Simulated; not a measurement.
# CsLa2NiO5, PBEsol: a self-consistent calculation at fixed positions

Program: an electronic-structure code (development build), plane waves with its own PAW datasets. The cell is a known structure type with other elements put in, then strained and with its atoms displaced. It was generated, and needn't be a real material.

## Input

Lengths are in Å, energies in eV and positions fractional. Keys for the starting density, mixing and convergence are left out.

```yaml
crystal:
  lattice:
    - [-0.001423, 6.050633, -5.5e-05]
    - [3.919305, -0.000922, 0.003948]
    - [1.952945, 3.024909, -5.948493]
  atoms:
    - { symbol: Cs, position: [0.968637, 0.970368, 0.017181] }
    - { symbol: La, position: [0.704514, 0.197856, 0.616841] }
    - { symbol: La, position: [0.284098, 0.829118, 0.409711] }
    - { symbol: Ni, position: [0.520464, 0.48462, 0.003406] }
    - { symbol: O, position: [0.145803, 0.353214, 0.280826] }
    - { symbol: O, position: [0.592864, 0.362097, 0.289631] }
    - { symbol: O, position: [0.872486, 0.685907, 0.696873] }
    - { symbol: O, position: [0.404847, 0.627809, 0.741957] }
    - { symbol: O, position: [0.478205, 0.005307, 0.013567] }
kpoints:
  mp_grid: { grid: [4, 5, 3], shift: [0.0, 0.0, 0.0] }
magnetization:
  spin_polarized: true
  magnetic_field: 18.35
scf:
  occupations: { method: fermi_dirac }
hamiltonian:
  pseudopotentials: { kind: paw }
  xc: pbesol
basis:
  ecutwfc: 420
```

## Result

- Free energy: -26525.0061 eV per cell, -2947.2229 eV per atom (its zero depends on the PAW datasets)
- Energy extrapolated to zero smearing: -26524.9567 eV per cell
- Valence electrons: 79
- k-points at the start of the run: 31
- Spin: collinear
- Total spin moment of the cell: about 0.7 μB

Electrons near each atom are the smooth valence density's integral over a sphere (radii in Å: Cs 1.40, La 1.40, Ni 1.38, O 0.95). The spheres may overlap, only waves up to 11 Å⁻¹ are summed, and the values aren't ionic charges. The spin moments are the program's own, from other spheres that don't overlap.

| Atom | Electrons | Spin moment, μB |
|---|---|---|
| Cs 1 | 6.74 | 0.00 |
| La 2 | 8.35 | 0.00 |
| La 3 | 8.35 | 0.00 |
| Ni 4 | 17.78 | 0.52 |
| O 5 | 5.58 | 0.06 |
| O 6 | 5.56 | 0.01 |
| O 7 | 5.65 | 0.04 |
| O 8 | 5.54 | 0.02 |
| O 9 | 5.67 | 0.00 |

Long-wave Fourier components of the smooth valence density, as its integral over the cell times exp(-iG·r), in electrons:

| h k l | d, Å | Re | Im |
|---|---|---|---|
| 0 0 1 | 5.950 | 11.2 | -0.53 |
| 1 0 1 | 5.394 | -23.9 | 2.11 |
| 1 0 0 | 5.394 | -21.3 | 1.88 |
| 0 1 0 | 3.725 | -12.8 | -0.75 |
| 0 1 1 | 3.720 | -16.3 | -1.01 |
| 1 0 2 | 3.317 | -2.43 | 0.08 |
| 1 0 -1 | 3.317 | -6.36 | 1.31 |
| 1 -1 0 | 3.290 | 7.71 | -4.84 |
| 1 1 1 | 3.289 | 4.84 | 1.23 |
| 2 0 1 | 3.025 | 11.3 | -1.00 |
| 0 0 2 | 2.975 | 6.64 | -1.68 |
| 1 -1 1 | 2.881 | 14.9 | -1.59 |
| 1 1 0 | 2.881 | 17.3 | 1.75 |
| 1 -1 -1 | 2.877 | 17.5 | -1.44 |

This state isn't known to be the ground state.
